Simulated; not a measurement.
# SrRuF6, a composed functional: a self-consistent calculation at fixed positions

Program: an electronic-structure code (development build), plane waves with its own PAW datasets. The cell is a known structure type with other elements put in, then strained and with its atoms displaced. It was generated, and needn't be a real material.

## Input

Lengths are in Å, energies in eV and positions fractional. Keys for the starting density, mixing and convergence are left out.

```yaml
crystal:
  lattice:
    - [3.537628, 2.041387, 2.241593]
    - [-3.546308, 2.07216, 2.227106]
    - [0.02231, -4.118686, 2.239079]
  atoms:
    - { symbol: Sr, position: [0.514811, 0.521279, 0.550745] }
    - { symbol: Ru, position: [0.020599, 0.993757, 0.015329] }
    - { symbol: F, position: [0.31065, 0.92374, 0.306034] }
    - { symbol: F, position: [0.291124, 0.305827, 0.918213] }
    - { symbol: F, position: [0.892625, 0.28706, 0.305728] }
    - { symbol: F, position: [0.722873, 0.082999, 0.73883] }
    - { symbol: F, position: [0.0819, 0.703656, 0.713235] }
    - { symbol: F, position: [0.705677, 0.710339, 0.093623] }
kpoints:
  mp_grid: { grid: [4, 4, 4], shift: [0.5, 0.0, 0.0] }
magnetization:
  spin_polarized: false
scf:
  occupations: { method: fermi_dirac }
  lower_state_search: "off"
hamiltonian:
  pseudopotentials: { kind: paw }
  xc:
    exchange: { pbe: { weight: 1.0, kappa: 0.558, mu: 0.1941 } }
    correlation: pbe
basis:
  ecutwfc: 420
```

## Result

- Free energy: -14211.5450 eV per cell, -1776.4431 eV per atom (its zero depends on the PAW datasets)
- Energy extrapolated to zero smearing: -14211.3790 eV per cell
- Valence electrons: 68
- k-points at the start of the run: 32
- Spin: not polarised

Electrons near each atom are the smooth valence density's integral over a sphere (radii in Å: Sr 1.40, Ru 1.40, F 0.96). The spheres may overlap, only waves up to 11 Å⁻¹ are summed, and the values aren't ionic charges.

| Atom | Electrons |
|---|---|
| Sr 1 | 8.01 |
| Ru 2 | 15.96 |
| F 3 | 6.72 |
| F 4 | 6.71 |
| F 5 | 6.69 |
| F 6 | 6.73 |
| F 7 | 6.74 |
| F 8 | 6.71 |

Long-wave Fourier components of the smooth valence density, as its integral over the cell times exp(-iG·r), in electrons:

| h k l | d, Å | Re | Im |
|---|---|---|---|
| 0 0 1 | 4.547 | 10.4 | 1.09 |
| 0 1 0 | 4.530 | 9.69 | 1.19 |
| 1 0 0 | 4.528 | 9.17 | 0.26 |
| 0 1 -1 | 3.573 | 11.3 | 2.71 |
| 1 0 -1 | 3.546 | 10.1 | -0.35 |
| 1 -1 0 | 3.542 | 10.7 | -0.59 |
| 1 0 1 | 2.952 | 10.2 | -1.60 |
| 1 1 0 | 2.945 | 10.4 | -1.41 |
| 0 1 1 | 2.938 | 9.79 | -2.96 |
| 1 -1 1 | 2.807 | 16.4 | 0.29 |
| 1 1 -1 | 2.803 | 17.9 | 1.27 |
| 1 -1 -1 | 2.782 | 18.4 | -1.27 |
| 0 0 2 | 2.273 | -1.96 | -0.29 |
| 0 2 0 | 2.265 | -0.41 | -0.17 |

This state isn't known to be the ground state.
